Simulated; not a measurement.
# Ga3AsN7, a composed functional: a self-consistent calculation at fixed positions

Program: an electronic-structure code (development build), plane waves with its own PAW datasets. The cell is a known structure type with other elements put in, then strained and with its atoms displaced. It was generated, and needn't be a real material.

## Input

Lengths are in Å, energies in eV and positions fractional. Keys for the starting density, mixing and convergence are left out.

```yaml
crystal:
  lattice:
    - [4.328223, 2.460624, 2.518488]
    - [-4.038494, 2.313537, 2.158391]
    - [0.017483, -4.87229, 2.43804]
  atoms:
    - { symbol: Ga, position: [0.531056, 0.115363, 0.529745] }
    - { symbol: Ga, position: [0.535203, 0.529937, 0.144518] }
    - { symbol: Ga, position: [0.145721, 0.553755, 0.547471] }
    - { symbol: As, position: [0.003082, 0.01019, 0.026679] }
    - { symbol: "N", position: [0.247786, 0.267684, 0.240732] }
    - { symbol: "N", position: [0.382043, 0.795281, 0.399114] }
    - { symbol: "N", position: [0.375439, 0.390915, 0.784433] }
    - { symbol: "N", position: [0.775409, 0.387733, 0.382789] }
    - { symbol: "N", position: [0.811389, 0.126436, 0.807816] }
    - { symbol: "N", position: [0.817904, 0.817505, 0.13911] }
    - { symbol: "N", position: [0.146002, 0.853455, 0.839583] }
kpoints:
  mp_grid: { grid: [4, 4, 4], shift: [0.0, 0.0, 0.0] }
magnetization:
  spin_polarized: false
scf:
  occupations: { method: fermi_dirac }
  lower_state_search: "off"
hamiltonian:
  pseudopotentials: { kind: paw }
  xc:
    exchange: { pbe: { weight: 1.0, kappa: 0.917, mu: 0.1217 } }
    correlation: pbe
basis:
  ecutwfc: 420
```

## Result

- Free energy: -18644.1338 eV per cell, -1694.9213 eV per atom (its zero depends on the PAW datasets)
- Energy extrapolated to zero smearing: -18643.9521 eV per cell
- Valence electrons: 89
- k-points at the start of the run: 36
- Spin: not polarised

Electrons near each atom are the smooth valence density's integral over a sphere (radii in Å: Ga 1.40, As 1.40, N 1.02). The spheres may overlap, only waves up to 11 Å⁻¹ are summed, and the values aren't ionic charges.

| Atom | Electrons |
|---|---|
| Ga 1 | 13.24 |
| Ga 2 | 12.74 |
| Ga 3 | 12.54 |
| As 4 | 17.25 |
| N 5 | 4.91 |
| N 6 | 4.96 |
| N 7 | 4.59 |
| N 8 | 4.57 |
| N 9 | 4.74 |
| N 10 | 5.08 |
| N 11 | 4.97 |

Long-wave Fourier components of the smooth valence density, as its integral over the cell times exp(-iG·r), in electrons:

| h k l | d, Å | Re | Im |
|---|---|---|---|
| 1 0 0 | 5.267 | -1.83 | -6.05 |
| 0 0 1 | 5.149 | -1.16 | -6.77 |
| 0 1 0 | 4.815 | 1.03 | -3.65 |
| 1 0 -1 | 4.252 | 7.95 | 0.76 |
| 1 -1 0 | 4.170 | 7.29 | 0.78 |
| 0 1 -1 | 4.118 | 7.43 | -1.87 |
| 1 -1 1 | 3.300 | 37.2 | -14.7 |
| 1 0 1 | 3.293 | 17.1 | 12.9 |
| 1 1 -1 | 3.191 | 35.5 | -10.3 |
| 1 -1 -1 | 3.183 | 38.9 | 13.7 |
| 1 1 0 | 3.149 | 14.7 | 13.2 |
| 0 1 1 | 3.120 | 12.4 | 10.5 |
| 2 -1 0 | 2.635 | 6.79 | 7.83 |
| 2 0 0 | 2.634 | 11.8 | -6.93 |

This state isn't known to be the ground state.
